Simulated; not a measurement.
# RuHSiGa, PBE: a self-consistent calculation at fixed positions

Program: an electronic-structure code (development build), plane waves with its own PAW datasets. The cell is a known structure type with other elements put in, at an estimated volume. It was generated, and needn't be a real material.

## Input

Lengths are in Å, energies in eV and positions fractional. Keys for the starting density, mixing and convergence are left out.

```yaml
crystal:
  lattice:
    - [3.777513, 0.0, 0.0]
    - [-1.888757, 3.271424, 0.0]
    - [0.0, 0.0, 4.628299]
  atoms:
    - { symbol: Ru, position: [0.0, 0.0, 0.0] }
    - { symbol: H, position: [0.6667, 0.3333, 0.8759] }
    - { symbol: Si, position: [0.3333, 0.6667, 0.4555] }
    - { symbol: Ga, position: [0.6667, 0.3333, 0.5423] }
kpoints:
  mp_grid: { grid: [6, 6, 4], shift: [0.0, 0.0, 0.0] }
magnetization:
  spin_polarized: false
scf:
  occupations: { method: fermi_dirac }
  lower_state_search: "off"
hamiltonian:
  pseudopotentials: { kind: paw }
  xc: pbe
basis:
  ecutwfc: 420
```

## Result

- Free energy: -10309.0679 eV per cell, -2577.2670 eV per atom (its zero depends on the PAW datasets)
- Energy extrapolated to zero smearing: -10309.0001 eV per cell
- Valence electrons: 34
- k-points at the start of the run: 47
- Spin: not polarised

Electrons near each atom are the smooth valence density's integral over a sphere (radii in Å: Ru 1.40, H 0.66, Si 1.40, Ga 1.40). The spheres may overlap, only waves up to 11 Å⁻¹ are summed, and the values aren't ionic charges.

| Atom | Electrons |
|---|---|
| Ru 1 | 14.67 |
| H 2 | 0.65 |
| Si 3 | 3.62 |
| Ga 4 | 12.81 |

Long-wave Fourier components of the smooth valence density, as its integral over the cell times exp(-iG·r), in electrons:

| h k l | d, Å | Re | Im |
|---|---|---|---|
| 0 0 1 | 4.628 | 0.55 | 2.79 |
| 0 1 0 | 3.271 | 4.63 | -7.67 |
| 1 0 0 | 3.271 | 4.63 | 7.67 |
| 1 -1 0 | 3.271 | 4.62 | -7.67 |
| 0 1 1 | 2.671 | 15.3 | 4.93 |
| 0 1 -1 | 2.671 | 10.4 | 7.37 |
| 1 0 1 | 2.671 | 10.4 | -7.37 |
| 1 0 -1 | 2.671 | 15.3 | -4.93 |
| 1 -1 1 | 2.671 | 15.3 | 4.92 |
| 1 -1 -1 | 2.671 | 10.4 | 7.37 |
| 0 0 2 | 2.314 | 14.3 | -3.22 |
| 0 1 2 | 1.889 | -0.18 | -3.41 |
| 0 1 -2 | 1.889 | 4.94 | -6.40 |
| 1 0 2 | 1.889 | 4.94 | 6.40 |

This state isn't known to be the ground state.
